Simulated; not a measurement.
# Mo2Br6Cl, r2SCAN: a self-consistent calculation at fixed positions

Program: an electronic-structure code (development build), plane waves with its own PAW datasets. The cell is a crystal's, with a point defect. It was generated, and needn't be a real material.

## Input

Lengths are in Å, energies in eV and positions fractional. Keys for the starting density, mixing and convergence are left out.

```yaml
crystal:
  lattice:
    - [3.253154, 5.206871, -0.000693]
    - [3.252786, -5.206641, -0.001332]
    - [4.413749, -0.000237, -6.398229]
  atoms:
    - { symbol: Mo, position: [0.169626, 0.840329, 0.001953] }
    - { symbol: Mo, position: [0.872042, 0.189301, 0.988583] }
    - { symbol: Br, position: [0.640213, 0.297843, 0.797147] }
    - { symbol: Br, position: [0.729945, 0.31747, 0.191362] }
    - { symbol: Br, position: [0.331189, 0.693153, 0.194734] }
    - { symbol: Br, position: [0.382061, 0.731309, 0.751296] }
    - { symbol: Br, position: [0.028968, 0.008769, 0.740187] }
    - { symbol: Br, position: [0.912707, 0.951994, 0.338356] }
    - { symbol: Cl, position: [0.479352, 0.495425, 0.541825] }
kpoints:
  mp_grid: { grid: [4, 4, 3], shift: [0.5, 0.5, 0.5] }
magnetization:
  spin_polarized: false
scf:
  occupations: { method: fermi_dirac }
  lower_state_search: "off"
hamiltonian:
  pseudopotentials: { kind: paw }
  xc: r2scan
basis:
  ecutwfc: 500
```

## Result

- Free energy: -27773.4727 eV per cell, -3085.9414 eV per atom (its zero depends on the PAW datasets)
- Energy extrapolated to zero smearing: -27773.3286 eV per cell
- Valence electrons: 77
- k-points at the start of the run: 24
- Spin: not polarised

Electrons near each atom are the smooth valence density's integral over a sphere (radii in Å: Mo 1.40, Br 1.40, Cl 1.28). The spheres may overlap, only waves up to 11 Å⁻¹ are summed, and the values aren't ionic charges.

| Atom | Electrons |
|---|---|
| Mo 1 | 12.83 |
| Mo 2 | 12.83 |
| Br 3 | 6.28 |
| Br 4 | 6.61 |
| Br 5 | 6.36 |
| Br 6 | 6.23 |
| Br 7 | 6.18 |
| Br 8 | 6.09 |
| Cl 9 | 6.29 |

Long-wave Fourier components of the smooth valence density, as its integral over the cell times exp(-iG·r), in electrons:

| h k l | d, Å | Re | Im |
|---|---|---|---|
| 0 0 1 | 6.397 | 20.5 | 3.61 |
| 1 0 1 | 5.317 | 16.7 | -4.61 |
| 0 1 1 | 5.317 | 13.0 | -1.64 |
| 1 -1 0 | 5.207 | -7.91 | 2.64 |
| 1 0 0 | 4.762 | 6.54 | 0.32 |
| 0 1 0 | 4.761 | 8.20 | 0.43 |
| 1 -1 -1 | 4.038 | -20.0 | -4.24 |
| 1 -1 1 | 4.038 | -17.1 | 1.54 |
| 0 1 2 | 3.639 | 4.79 | 4.50 |
| 1 0 2 | 3.639 | 3.90 | 3.18 |
| 1 1 1 | 3.200 | 16.3 | -3.41 |
| 0 0 2 | 3.198 | 4.55 | -0.72 |
| 1 0 -1 | 3.136 | 8.46 | 1.52 |
| 0 1 -1 | 3.135 | 6.70 | -2.63 |

This state isn't known to be the ground state.
